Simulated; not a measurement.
# SnSe4CuHg, r2SCAN with spin-orbit coupling: a self-consistent calculation at fixed positions

Program: an electronic-structure code (development build), plane waves with its own PAW datasets. The cell is a crystal's, with a point defect. It was generated, and needn't be a real material.

## Input

Lengths are in Å, energies in eV and positions fractional. Keys for the starting density, mixing and convergence are left out.

```yaml
crystal:
  lattice:
    - [-0.001859, 5.726033, 0.125215]
    - [5.863989, -0.001859, -0.033127]
    - [2.963511, 2.739447, -5.651239]
  atoms:
    - { symbol: Sn, position: [0.490748, 0.551412, 0.972005] }
    - { symbol: Se, position: [0.398083, 0.42884, 0.708422] }
    - { symbol: Se, position: [0.590194, 0.118431, 0.244727] }
    - { symbol: Se, position: [0.884994, 0.888094, 0.743298] }
    - { symbol: Se, position: [0.13631, 0.57724, 0.301969] }
    - { symbol: Cu, position: [0.253328, 0.736742, 0.501237], spin: 1, spin_axis: [0.42675, 0.39449, -0.81379] }
    - { symbol: Hg, position: [0.99841, 0.95995, 0.030627] }
kpoints:
  mp_grid: { grid: [4, 4, 3], shift: [0.0, 0.5, 0.5] }
magnetization:
  noncollinear: true
  spin_orbit: true
scf:
  occupations: { method: fermi_dirac }
hamiltonian:
  pseudopotentials: { kind: paw_fr }
  xc: r2scan
basis:
  ecutwfc: 500
```

## Result

- Free energy: -48361.3225 eV per cell, -6908.7604 eV per atom (its zero depends on the PAW datasets)
- Energy extrapolated to zero smearing: -48361.2476 eV per cell
- Valence electrons: 117
- k-points at the start of the run: 48
- Spin: spinor wavefunctions, with every site's spin moment under 0.01 μB

Electrons near each atom are the smooth valence density's integral over a sphere (radii in Å: Sn 1.40, Se 1.40, Cu 1.40, Hg 1.40). The spheres may overlap, only waves up to 11 Å⁻¹ are summed, and the values aren't ionic charges.

| Atom | Electrons |
|---|---|
| Sn 1 | 12.36 |
| Se 2 | 15.18 |
| Se 3 | 15.01 |
| Se 4 | 15.10 |
| Se 5 | 15.14 |
| Cu 6 | 18.86 |
| Hg 7 | 18.62 |

Long-wave Fourier components of the smooth valence density, as its integral over the cell times exp(-iG·r), in electrons:

| h k l | d, Å | Re | Im |
|---|---|---|---|
| 0 0 1 | 5.693 | 2.55 | -0.89 |
| 0 1 1 | 5.237 | 7.60 | -15.8 |
| 1 0 0 | 5.204 | 1.90 | -19.7 |
| 0 1 0 | 5.189 | 0.25 | 24.8 |
| 1 0 1 | 5.026 | 1.64 | 19.5 |
| 1 -1 0 | 4.096 | 8.60 | 6.85 |
| 1 1 1 | 4.095 | 8.51 | 5.87 |
| 1 -1 -1 | 3.388 | 37.7 | -47.0 |
| 1 1 0 | 3.361 | 38.4 | 46.7 |
| 1 1 2 | 3.288 | 35.7 | -44.6 |
| 1 -1 1 | 3.265 | 33.6 | 39.0 |
| 1 0 -1 | 3.228 | 7.01 | 20.7 |
| 0 1 2 | 3.203 | -2.05 | 11.0 |
| 0 1 -1 | 3.170 | 16.7 | -5.99 |

This state isn't known to be the ground state.
